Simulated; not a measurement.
# Sr2H2I2, PBE: a self-consistent calculation at fixed positions

Program: an electronic-structure code (development build), plane waves with its own PAW datasets. The cell matches entry 9009184 of the Crystallography Open Database, at 1.002 times its volume per atom.

## Input

Lengths are in Å, energies in eV and positions fractional. Keys for the starting density, mixing and convergence are left out.

```yaml
crystal:
  lattice:
    - [4.374658, 0.0, 0.0]
    - [0.0, 4.374658, 0.0]
    - [0.0, 0.0, 8.457071]
  atoms:
    - { symbol: Sr, position: [0.0, 0.5, 0.2] }
    - { symbol: Sr, position: [0.5, 0.0, 0.8] }
    - { symbol: H, position: [0.0, 0.0, 0.0] }
    - { symbol: H, position: [0.5, 0.5, 0.0] }
    - { symbol: I, position: [0.0, 0.5, 0.7] }
    - { symbol: I, position: [0.5, 0.0, 0.3] }
kpoints:
  mp_grid: { grid: [4, 4, 2], shift: [0.5, 0.5, 0.0] }
magnetization:
  spin_polarized: false
scf:
  occupations: { method: fermi_dirac, width: 0.0832 }
  lower_state_search: "off"
hamiltonian:
  pseudopotentials: { kind: paw }
  xc: pbe
basis:
  ecutwfc: 420
```

## Result

- Free energy: -22151.9820 eV per cell, -3691.9970 eV per atom (its zero depends on the PAW datasets)
- Energy extrapolated to zero smearing: -22151.9820 eV per cell
- Valence electrons: 56
- k-points at the start of the run: 6
- Spin: not polarised

Electrons near each atom are the smooth valence density's integral over a sphere (radii in Å: Sr 1.40, H 0.66, I 1.40). The spheres may overlap, only waves up to 11 Å⁻¹ are summed, and the values aren't ionic charges.

| Atom | Electrons |
|---|---|
| Sr 1 | 7.99 |
| Sr 2 | 7.99 |
| H 3 | 0.60 |
| H 4 | 0.60 |
| I 5 | 15.19 |
| I 6 | 15.19 |

Long-wave Fourier components of the smooth valence density, as its integral over the cell times exp(-iG·r), in electrons:

| h k l | d, Å | Re | Im |
|---|---|---|---|
| 0 0 1 | 8.457 | -2.21 | 0.00 |
| 0 0 2 | 4.229 | -29.0 | 0.00 |
| 0 1 1 | 3.886 | 0.00 | -12.0 |
| 0 1 -1 | 3.886 | 0.00 | 12.0 |
| 1 0 1 | 3.886 | 0.00 | 12.0 |
| 1 0 -1 | 3.886 | 0.00 | -12.0 |
| 1 1 0 | 3.093 | -28.7 | 0.00 |
| 1 -1 0 | 3.093 | -28.7 | 0.00 |
| 0 1 2 | 3.040 | 0.00 | 17.6 |
| 0 1 -2 | 3.040 | 0.00 | -17.6 |
| 1 0 2 | 3.040 | 0.00 | -17.6 |
| 1 0 -2 | 3.040 | 0.00 | 17.6 |
| 1 1 1 | 2.905 | 4.90 | 0.00 |
| 1 1 -1 | 2.905 | 4.90 | 0.00 |

This state isn't known to be the ground state.
